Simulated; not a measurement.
# Ir2Sb2, r2SCAN: a self-consistent calculation at fixed positions

Program: an electronic-structure code (development build), plane waves with its own PAW datasets. The cell is a known structure type with other elements put in, at an estimated volume. It was generated, and needn't be a real material.

## Input

Lengths are in Å, energies in eV and positions fractional. Keys for the starting density, mixing and convergence are left out.

```yaml
crystal:
  lattice:
    - [2.071698, 3.588285, 0.0]
    - [-2.071698, 3.588285, 0.0]
    - [0.0, 0.0, 5.504108]
  atoms:
    - { symbol: Ir, position: [0.0, 0.0, 0.0] }
    - { symbol: Ir, position: [0.0, 0.0, 0.5] }
    - { symbol: Sb, position: [0.3333, 0.3334, 0.25] }
    - { symbol: Sb, position: [0.6666, 0.6667, 0.75] }
kpoints:
  mp_grid: { grid: [5, 5, 3], shift: [0.0, 0.0, 0.5] }
magnetization:
  spin_polarized: false
scf:
  occupations: { method: cold, width: 0.0402 }
  lower_state_search: "off"
hamiltonian:
  pseudopotentials: { kind: paw }
  xc: r2scan
basis:
  ecutwfc: 500
```

## Result

- Free energy: -36896.5491 eV per cell, -9224.1373 eV per atom (its zero depends on the PAW datasets)
- Energy extrapolated to zero smearing: -36896.5483 eV per cell
- Valence electrons: 64
- k-points at the start of the run: 18
- Spin: not polarised

Electrons near each atom are the smooth valence density's integral over a sphere (radii in Å: Ir 1.40, Sb 1.40). The spheres may overlap, only waves up to 11 Å⁻¹ are summed, and the values aren't ionic charges.

| Atom | Electrons |
|---|---|
| Ir 1 | 16.10 |
| Ir 2 | 16.10 |
| Sb 3 | 13.15 |
| Sb 4 | 13.15 |

Long-wave Fourier components of the smooth valence density, as its integral over the cell times exp(-iG·r), in electrons:

| h k l | d, Å | Re | Im |
|---|---|---|---|
| 0 1 0 | 3.588 | 13.2 | 0.00 |
| 1 0 0 | 3.588 | 13.2 | 0.00 |
| 1 1 0 | 3.588 | 13.2 | 0.00 |
| 0 1 1 | 3.006 | -15.3 | 0.00 |
| 0 1 -1 | 3.006 | 15.3 | 0.00 |
| 1 0 1 | 3.006 | -15.3 | 0.00 |
| 1 0 -1 | 3.006 | 15.3 | 0.00 |
| 1 1 1 | 3.006 | 15.3 | 0.00 |
| 1 1 -1 | 3.006 | -15.3 | 0.00 |
| 0 0 2 | 2.752 | 1.92 | 0.00 |
| 0 1 2 | 2.184 | 19.8 | 0.00 |
| 0 1 -2 | 2.184 | 19.8 | 0.00 |
| 1 0 2 | 2.184 | 19.8 | 0.00 |
| 1 0 -2 | 2.184 | 19.8 | 0.00 |

This state isn't known to be the ground state.
